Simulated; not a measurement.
# Co2Ca2N2, PBE with spin-orbit coupling: a self-consistent calculation at fixed positions

Program: an electronic-structure code (development build), plane waves with its own PAW datasets. The cell is a known structure type with other elements put in, at an estimated volume. It was generated, and needn't be a real material.

## Input

Lengths are in Å, energies in eV and positions fractional. Keys for the starting density, mixing and convergence are left out.

```yaml
crystal:
  lattice:
    - [3.374971, 0.0, 0.0]
    - [0.0, 3.374971, 0.0]
    - [0.0, 0.0, 7.145106]
  atoms:
    - { symbol: Co, position: [0.0, 0.5, 0.0839], spin: 3, spin_axis: [0.37887, -0.16871, -0.90994] }
    - { symbol: Co, position: [0.5, 0.0, 0.9161], spin: 3, spin_axis: [0.37887, -0.16871, -0.90994] }
    - { symbol: Ca, position: [0.0, 0.5, 0.6503] }
    - { symbol: Ca, position: [0.5, 0.0, 0.3497] }
    - { symbol: "N", position: [0.0, 0.5, 0.33] }
    - { symbol: "N", position: [0.5, 0.0, 0.67] }
kpoints:
  mp_grid: { grid: [5, 5, 3], shift: [0.5, 0.5, 0.0] }
magnetization:
  noncollinear: true
  spin_orbit: true
scf:
  occupations: { method: fermi_dirac }
hamiltonian:
  pseudopotentials: { kind: paw_fr }
  xc: pbe
total_charge: 1
basis:
  ecutwfc: 420
```

## Result

- Free energy: -14667.4459 eV per cell, -2444.5743 eV per atom (its zero depends on the PAW datasets)
- Energy extrapolated to zero smearing: -14667.3878 eV per cell
- Valence electrons: 63
- k-points at the start of the run: 38
- Spin: spinor wavefunctions
- Total spin moment of the cell: about (0.1, -0.1, -5.0) μB

Electrons near each atom are the smooth valence density's integral over a sphere (radii in Å: Co 1.39, Ca 1.40, N 1.02). The spheres may overlap, only waves up to 11 Å⁻¹ are summed, and the values aren't ionic charges. The spin moments are the program's own, under a smooth weight round each atom that overlaps its neighbours', so an atom can show some of a neighbour's spin and they needn't add up to the total.

| Atom | Electrons | Spin moment (x, y, z), μB |
|---|---|---|
| Co 1 | 16.68 | 0.05, -0.02, -1.94 |
| Co 2 | 16.68 | 0.05, -0.02, -1.94 |
| Ca 3 | 8.71 | 0.00, 0.00, -0.07 |
| Ca 4 | 8.71 | 0.00, 0.00, -0.07 |
| N 5 | 4.87 | 0.01, -0.01, -0.59 |
| N 6 | 4.87 | 0.01, -0.01, -0.59 |

Long-wave Fourier components of the smooth valence density, as its integral over the cell times exp(-iG·r), in electrons:

| h k l | d, Å | Re | Im |
|---|---|---|---|
| 0 0 1 | 7.145 | 12.7 | 0.00 |
| 0 0 2 | 3.573 | 5.04 | 0.00 |
| 0 1 1 | 3.052 | 0.00 | 9.48 |
| 0 1 -1 | 3.052 | 0.00 | -9.48 |
| 1 0 1 | 3.052 | 0.00 | -9.48 |
| 1 0 -1 | 3.052 | 0.00 | 9.48 |
| 0 1 2 | 2.453 | 0.00 | 23.5 |
| 0 1 -2 | 2.453 | 0.00 | -23.5 |
| 1 0 2 | 2.453 | 0.00 | -23.5 |
| 1 0 -2 | 2.453 | 0.00 | 23.5 |
| 1 1 0 | 2.386 | -36.1 | 0.00 |
| 1 -1 0 | 2.386 | -36.1 | 0.00 |
| 0 0 3 | 2.382 | 13.9 | 0.00 |
| 1 1 1 | 2.264 | -10.5 | 0.00 |

This state isn't known to be the ground state.
